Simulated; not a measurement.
# La4H8, PBEsol: a self-consistent calculation at fixed positions

Program: an electronic-structure code (development build), plane waves with its own PAW datasets. The cell is a known structure type with other elements put in, then strained and with its atoms displaced. It was generated, and needn't be a real material.

## Input

Lengths are in Å, energies in eV and positions fractional. Keys for the starting density, mixing and convergence are left out.

```yaml
crystal:
  lattice:
    - [6.331003, 0.026086, -0.027283]
    - [0.015817, 3.834801, -0.022571]
    - [-0.031323, -0.042736, 7.239437]
  atoms:
    - { symbol: La, position: [0.294017, 0.172256, 0.901089] }
    - { symbol: La, position: [0.254308, 0.779713, 0.404844] }
    - { symbol: La, position: [0.794908, 0.257835, 0.614578] }
    - { symbol: La, position: [0.779755, 0.739122, 0.091147] }
    - { symbol: H, position: [0.620482, 0.234048, 0.904163] }
    - { symbol: H, position: [0.862908, 0.702272, 0.438895] }
    - { symbol: H, position: [0.123986, 0.244038, 0.573583] }
    - { symbol: H, position: [0.36095, 0.740411, 0.094091] }
    - { symbol: H, position: [0.080947, 0.258846, 0.127057] }
    - { symbol: H, position: [0.464521, 0.792896, 0.647234] }
    - { symbol: H, position: [0.551567, 0.294381, 0.293285] }
    - { symbol: H, position: [0.932506, 0.766311, 0.859973] }
kpoints:
  mp_grid: { grid: [3, 5, 3], shift: [0.0, 0.0, 0.0] }
magnetization:
  spin_polarized: false
scf:
  occupations: { method: fermi_dirac, width: 0.1353 }
  lower_state_search: "off"
hamiltonian:
  pseudopotentials: { kind: paw }
  xc: pbesol
basis:
  ecutwfc: 420
```

## Result

- Free energy: -24774.7617 eV per cell, -2064.5635 eV per atom (its zero depends on the PAW datasets)
- Energy extrapolated to zero smearing: -24774.5464 eV per cell
- Valence electrons: 52
- k-points at the start of the run: 23
- Spin: not polarised

Electrons near each atom are the smooth valence density's integral over a sphere (radii in Å: La 1.40, H 0.66). The spheres may overlap, only waves up to 11 Å⁻¹ are summed, and the values aren't ionic charges.

| Atom | Electrons |
|---|---|
| La 1 | 8.29 |
| La 2 | 8.23 |
| La 3 | 8.25 |
| La 4 | 8.26 |
| H 5 | 0.68 |
| H 6 | 0.66 |
| H 7 | 0.68 |
| H 8 | 0.65 |
| H 9 | 0.62 |
| H 10 | 0.62 |
| H 11 | 0.57 |
| H 12 | 0.67 |

Long-wave Fourier components of the smooth valence density, as its integral over the cell times exp(-iG·r), in electrons:

| h k l | d, Å | Re | Im |
|---|---|---|---|
| 0 0 1 | 7.239 | 0.98 | 1.24 |
| 1 0 0 | 6.331 | 1.28 | -0.16 |
| 1 0 -1 | 4.786 | -1.01 | 1.14 |
| 1 0 1 | 4.745 | -3.21 | 0.65 |
| 0 1 0 | 3.834 | 2.94 | 0.51 |
| 0 0 2 | 3.619 | 7.24 | -0.58 |
| 0 1 -1 | 3.405 | -8.86 | -1.53 |
| 0 1 1 | 3.372 | 11.1 | 1.53 |
| 1 1 0 | 3.292 | -0.65 | -3.17 |
| 1 -1 0 | 3.268 | -1.11 | -4.16 |
| 2 0 0 | 3.165 | -13.7 | 6.24 |
| 1 0 -2 | 3.154 | -12.0 | 2.11 |
| 1 0 2 | 3.131 | 13.9 | -3.68 |
| 1 1 -1 | 3.013 | -12.3 | 2.22 |

This state isn't known to be the ground state.
